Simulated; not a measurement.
# Sc4Ga4Mg2C, LDA: a self-consistent calculation at fixed positions

Program: an electronic-structure code (development build), plane waves with its own PAW datasets. The cell is a crystal's, with a point defect. It was generated, and needn't be a real material.

## Input

Lengths are in Å, energies in eV and positions fractional. Keys for the starting density, mixing and convergence are left out.

```yaml
crystal:
  lattice:
    - [7.127059, -0.151869, 0.015573]
    - [-0.151869, 6.88232, -0.126649]
    - [0.008521, -0.069301, 4.113764]
  atoms:
    - { symbol: Sc, position: [0.187539, 0.667, 0.514153] }
    - { symbol: Sc, position: [0.321001, 0.169891, 0.515569] }
    - { symbol: Sc, position: [0.829982, 0.325815, 0.503323] }
    - { symbol: Sc, position: [0.678164, 0.839187, 0.50383] }
    - { symbol: Ga, position: [0.387614, 0.872441, 0.0149] }
    - { symbol: Ga, position: [0.134487, 0.384114, 0.969743] }
    - { symbol: Ga, position: [0.628041, 0.120839, 0.997853] }
    - { symbol: Ga, position: [0.864892, 0.637674, 0.009355] }
    - { symbol: Mg, position: [0.00642, 0.986138, 0.00591] }
    - { symbol: Mg, position: [0.514536, 0.49601, 0.006938] }
    - { symbol: C, position: [0.437807, 0.45739, 0.509747] }
kpoints:
  mp_grid: { grid: [3, 3, 5], shift: [0.0, 0.5, 0.0] }
magnetization:
  spin_polarized: false
scf:
  occupations: { method: fermi_dirac }
  lower_state_search: "off"
hamiltonian:
  pseudopotentials: { kind: paw }
  xc: lda
basis:
  ecutwfc: 420
```

## Result

- Free energy: -27233.8358 eV per cell, -2475.8033 eV per atom (its zero depends on the PAW datasets)
- Energy extrapolated to zero smearing: -27233.7209 eV per cell
- Valence electrons: 120
- k-points at the start of the run: 23
- Spin: not polarised

Electrons near each atom are the smooth valence density's integral over a sphere (radii in Å: Sc 1.40, Ga 1.40, Mg 1.40, C 1.06). The spheres may overlap, only waves up to 11 Å⁻¹ are summed, and the values aren't ionic charges.

| Atom | Electrons |
|---|---|
| Sc 1 | 9.58 |
| Sc 2 | 9.71 |
| Sc 3 | 9.45 |
| Sc 4 | 9.50 |
| Ga 5 | 12.26 |
| Ga 6 | 12.13 |
| Ga 7 | 12.25 |
| Ga 8 | 12.21 |
| Mg 9 | 9.03 |
| Mg 10 | 9.38 |
| C 11 | 3.59 |

Long-wave Fourier components of the smooth valence density, as its integral over the cell times exp(-iG·r), in electrons:

| h k l | d, Å | Re | Im |
|---|---|---|---|
| 1 0 0 | 7.122 | -5.03 | -0.54 |
| 0 1 0 | 6.874 | -2.71 | 0.63 |
| 1 -1 0 | 5.057 | -8.11 | 1.65 |
| 1 1 0 | 4.843 | -10.5 | 3.54 |
| 0 0 1 | 4.112 | 23.3 | 1.92 |
| 0 1 -1 | 3.585 | 0.10 | 4.62 |
| 1 0 1 | 3.566 | 3.49 | 4.08 |
| 2 0 0 | 3.561 | -2.07 | 0.86 |
| 1 0 -1 | 3.556 | -0.88 | 1.45 |
| 0 1 1 | 3.475 | 5.20 | 1.29 |
| 0 2 0 | 3.437 | 2.62 | 3.16 |
| 1 -1 1 | 3.235 | -1.68 | -2.16 |
| 2 -1 0 | 3.219 | 8.58 | -1.35 |
| 1 1 -1 | 3.170 | 0.46 | 1.42 |

This state isn't known to be the ground state.
